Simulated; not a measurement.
# Y3Ga8O, r2SCAN: a self-consistent calculation at fixed positions

Program: an electronic-structure code (development build), plane waves with its own PAW datasets. The cell is a crystal's, with a point defect. It was generated, and needn't be a real material.

## Input

Lengths are in Å, energies in eV and positions fractional. Keys for the starting density, mixing and convergence are left out.

```yaml
crystal:
  lattice:
    - [-0.10264, 4.20699, 0.048439]
    - [4.23241, -0.10278, 0.136418]
    - [1.663178, 1.909274, -12.473042]
  atoms:
    - { symbol: "Y", position: [0.000638, 0.000175, 0.99864] }
    - { symbol: Ga, position: [0.092898, 0.609053, 0.807418] }
    - { symbol: Ga, position: [0.914778, 0.396319, 0.187438] }
    - { symbol: "Y", position: [0.347726, 0.840464, 0.298155] }
    - { symbol: "Y", position: [0.644393, 0.152467, 0.700307] }
    - { symbol: Ga, position: [0.453711, 0.444538, 0.092767] }
    - { symbol: Ga, position: [0.548273, 0.546427, 0.906081] }
    - { symbol: Ga, position: [0.180901, 0.68935, 0.621967] }
    - { symbol: Ga, position: [0.803591, 0.323253, 0.37699] }
    - { symbol: Ga, position: [0.244068, 0.245512, 0.501548] }
    - { symbol: Ga, position: [0.75084, 0.74224, 0.500392] }
    - { symbol: O, position: [0.400131, 0.6835, 0.709634] }
kpoints:
  mp_grid: { grid: [4, 4, 2], shift: [0.5, 0.5, 0.0] }
magnetization:
  spin_polarized: false
scf:
  occupations: { method: fermi_dirac, width: 0.0881 }
  lower_state_search: "off"
hamiltonian:
  pseudopotentials: { kind: paw }
  xc: r2scan
total_charge: -1
basis:
  ecutwfc: 500
```

## Result

- Free energy: -42460.7595 eV per cell, -3538.3966 eV per atom (its zero depends on the PAW datasets)
- Energy extrapolated to zero smearing: -42460.7043 eV per cell
- Valence electrons: 144
- k-points at the start of the run: 16
- Spin: not polarised

Electrons near each atom are the smooth valence density's integral over a sphere (radii in Å: Y 1.40, Ga 1.40, O 0.95). The spheres may overlap, only waves up to 11 Å⁻¹ are summed, and the values aren't ionic charges.

| Atom | Electrons |
|---|---|
| Y 1 | 8.85 |
| Ga 2 | 13.29 |
| Ga 3 | 12.36 |
| Y 4 | 8.84 |
| Y 5 | 8.97 |
| Ga 6 | 12.36 |
| Ga 7 | 12.35 |
| Ga 8 | 13.91 |
| Ga 9 | 12.39 |
| Ga 10 | 12.23 |
| Ga 11 | 12.25 |
| O 12 | 6.23 |

Long-wave Fourier components of the smooth valence density, as its integral over the cell times exp(-iG·r), in electrons:

| h k l | d, Å | Re | Im |
|---|---|---|---|
| 0 0 1 | 12.543 | -10.4 | 6.07 |
| 0 0 2 | 6.271 | 5.71 | -3.43 |
| 0 1 0 | 4.208 | -32.6 | 4.87 |
| 0 0 3 | 4.181 | -8.14 | -3.78 |
| 1 0 0 | 4.162 | 0.60 | -3.00 |
| 1 0 1 | 4.128 | 6.92 | -3.18 |
| 0 1 1 | 4.120 | -33.6 | -3.23 |
| 0 1 -1 | 3.871 | 11.2 | -0.84 |
| 1 0 -1 | 3.793 | -18.6 | 4.15 |
| 1 0 2 | 3.717 | -15.6 | 3.76 |
| 0 1 2 | 3.674 | 5.87 | -4.23 |
| 0 1 -2 | 3.339 | 5.49 | -4.89 |
| 1 0 -2 | 3.262 | 8.21 | 2.13 |
| 1 0 3 | 3.182 | -2.13 | 1.66 |

This state isn't known to be the ground state.
